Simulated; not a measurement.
# Y4S4H4La2, PBE: a self-consistent calculation at fixed positions

Program: an electronic-structure code (development build), plane waves with its own PAW datasets. The cell is a stack of two films. It was generated, and needn't be a real material.

## Input

Lengths are in Å, energies in eV and positions fractional. Keys for the starting density, mixing and convergence are left out.

```yaml
crystal:
  lattice:
    - [3.985005, 0.01343, 0.006706]
    - [-1.980872, 3.396401, -0.011395]
    - [0.03344, -0.046307, 19.014137]
  atoms:
    - { symbol: "Y", position: [0.709275, 0.410387, 0.037191] }
    - { symbol: "Y", position: [0.04787, 0.094054, 0.199037] }
    - { symbol: "Y", position: [0.374656, 0.759089, 0.354831] }
    - { symbol: "Y", position: [0.708697, 0.423519, 0.509713] }
    - { symbol: S, position: [0.381387, 0.757388, 0.117066] }
    - { symbol: S, position: [0.70671, 0.416525, 0.274573] }
    - { symbol: S, position: [0.04027, 0.099177, 0.431227] }
    - { symbol: S, position: [0.376005, 0.767115, 0.587002] }
    - { symbol: H, position: [0.41017, 0.815607, 0.761761] }
    - { symbol: H, position: [0.054277, 0.122585, 0.934783] }
    - { symbol: H, position: [0.065099, 0.150143, 0.677651] }
    - { symbol: H, position: [0.72825, 0.472379, 0.848192] }
    - { symbol: La, position: [0.71857, 0.462702, 0.720779] }
    - { symbol: La, position: [0.393711, 0.791173, 0.889013] }
kpoints:
  mp_grid: { grid: [5, 5, 1], shift: [0.0, 0.5, 0.5] }
magnetization:
  spin_polarized: false
scf:
  occupations: { method: fermi_dirac }
  lower_state_search: "off"
hamiltonian:
  pseudopotentials: { kind: paw }
  xc: pbe
basis:
  ecutwfc: 420
```

## Result

- Free energy: -31584.6233 eV per cell, -2256.0445 eV per atom (its zero depends on the PAW datasets)
- Energy extrapolated to zero smearing: -31584.5227 eV per cell
- Valence electrons: 94
- k-points at the start of the run: 13
- Spin: not polarised

Electrons near each atom are the smooth valence density's integral over a sphere (radii in Å: Y 1.40, S 1.32, H 0.66, La 1.40). The spheres may overlap, only waves up to 11 Å⁻¹ are summed, and the values aren't ionic charges.

| Atom | Electrons |
|---|---|
| Y 1 | 8.92 |
| Y 2 | 9.01 |
| Y 3 | 9.03 |
| Y 4 | 8.97 |
| S 5 | 5.51 |
| S 6 | 5.57 |
| S 7 | 5.57 |
| S 8 | 5.37 |
| H 9 | 0.68 |
| H 10 | 0.63 |
| H 11 | 0.65 |
| H 12 | 0.67 |
| La 13 | 8.15 |
| La 14 | 8.26 |

Long-wave Fourier components of the smooth valence density, as its integral over the cell times exp(-iG·r), in electrons:

| h k l | d, Å | Re | Im |
|---|---|---|---|
| 0 0 1 | 19.014 | -3.02 | -9.22 |
| 0 0 2 | 9.507 | 1.14 | 0.56 |
| 0 0 3 | 6.338 | -2.53 | -1.66 |
| 0 0 4 | 4.753 | 2.03 | 0.91 |
| 0 0 5 | 3.803 | -6.82 | 2.01 |
| 1 0 0 | 3.449 | -8.14 | 4.95 |
| 1 -1 0 | 3.429 | -7.84 | -5.02 |
| 0 1 0 | 3.403 | -7.55 | 2.54 |
| 1 0 1 | 3.394 | -4.67 | -5.31 |
| 1 0 -1 | 3.393 | 3.62 | 4.68 |
| 1 -1 1 | 3.377 | 3.52 | -3.64 |
| 1 -1 -1 | 3.371 | -4.85 | 4.60 |
| 0 1 -1 | 3.353 | 3.76 | 5.78 |
| 0 1 1 | 3.347 | -1.25 | -5.71 |

This state isn't known to be the ground state.
